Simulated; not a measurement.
# P4Ge2Zn2, PBE: a self-consistent calculation at fixed positions

Program: an electronic-structure code (development build), plane waves with its own PAW datasets. The cell is a known structure type with other elements put in, then strained and with its atoms displaced. It was generated, and needn't be a real material.

## Input

Lengths are in Å, energies in eV and positions fractional. Keys for the starting density, mixing and convergence are left out.

```yaml
crystal:
  lattice:
    - [-0.012909, 5.553588, 0.059631]
    - [5.443183, -0.012909, 0.033886]
    - [2.681819, 2.711707, -5.377949]
  atoms:
    - { symbol: P, position: [0.345045, 0.382195, 0.763307] }
    - { symbol: P, position: [0.594946, 0.171658, 0.274575] }
    - { symbol: P, position: [0.90203, 0.850962, 0.747331] }
    - { symbol: P, position: [0.142909, 0.634385, 0.279716] }
    - { symbol: Ge, position: [0.498757, 0.473436, 0.944371] }
    - { symbol: Ge, position: [0.238752, 0.789837, 0.486988] }
    - { symbol: Zn, position: [0.983257, 0.974592, 0.987913] }
    - { symbol: Zn, position: [0.778832, 0.249525, 0.454882] }
kpoints:
  mp_grid: { grid: [4, 4, 4], shift: [0.0, 0.5, 0.5] }
magnetization:
  spin_polarized: false
scf:
  occupations: { method: cold, width: 0.1026 }
  lower_state_search: "off"
hamiltonian:
  pseudopotentials: { kind: paw }
  xc: pbe
basis:
  ecutwfc: 420
```

## Result

- Free energy: -18248.2376 eV per cell, -2281.0297 eV per atom (its zero depends on the PAW datasets)
- Energy extrapolated to zero smearing: -18248.2376 eV per cell
- Valence electrons: 72
- k-points at the start of the run: 32
- Spin: not polarised

Electrons near each atom are the smooth valence density's integral over a sphere (radii in Å: P 1.39, Ge 1.40, Zn 1.40). The spheres may overlap, only waves up to 11 Å⁻¹ are summed, and the values aren't ionic charges.

| Atom | Electrons |
|---|---|
| P 1 | 5.00 |
| P 2 | 4.83 |
| P 3 | 4.89 |
| P 4 | 4.72 |
| Ge 5 | 13.33 |
| Ge 6 | 13.53 |
| Zn 7 | 11.39 |
| Zn 8 | 11.57 |

Long-wave Fourier components of the smooth valence density, as its integral over the cell times exp(-iG·r), in electrons:

| h k l | d, Å | Re | Im |
|---|---|---|---|
| 0 0 1 | 5.423 | -1.31 | 1.07 |
| 1 0 0 | 4.987 | 1.25 | -2.37 |
| 1 0 1 | 4.900 | -1.79 | 0.65 |
| 0 1 0 | 4.889 | 0.26 | 0.88 |
| 0 1 1 | 4.841 | -6.08 | -5.34 |
| 1 -1 0 | 3.896 | 0.68 | -5.29 |
| 1 1 1 | 3.877 | -2.13 | 6.86 |
| 1 1 0 | 3.191 | 36.9 | 8.91 |
| 1 -1 -1 | 3.174 | 36.0 | -14.9 |
| 1 -1 1 | 3.155 | 36.1 | 14.6 |
| 1 1 2 | 3.119 | 30.0 | 6.56 |
| 1 0 -1 | 3.060 | -4.55 | 4.66 |
| 0 1 -1 | 3.029 | -1.45 | 1.25 |
| 1 0 2 | 3.000 | 0.37 | -5.20 |

This state isn't known to be the ground state.
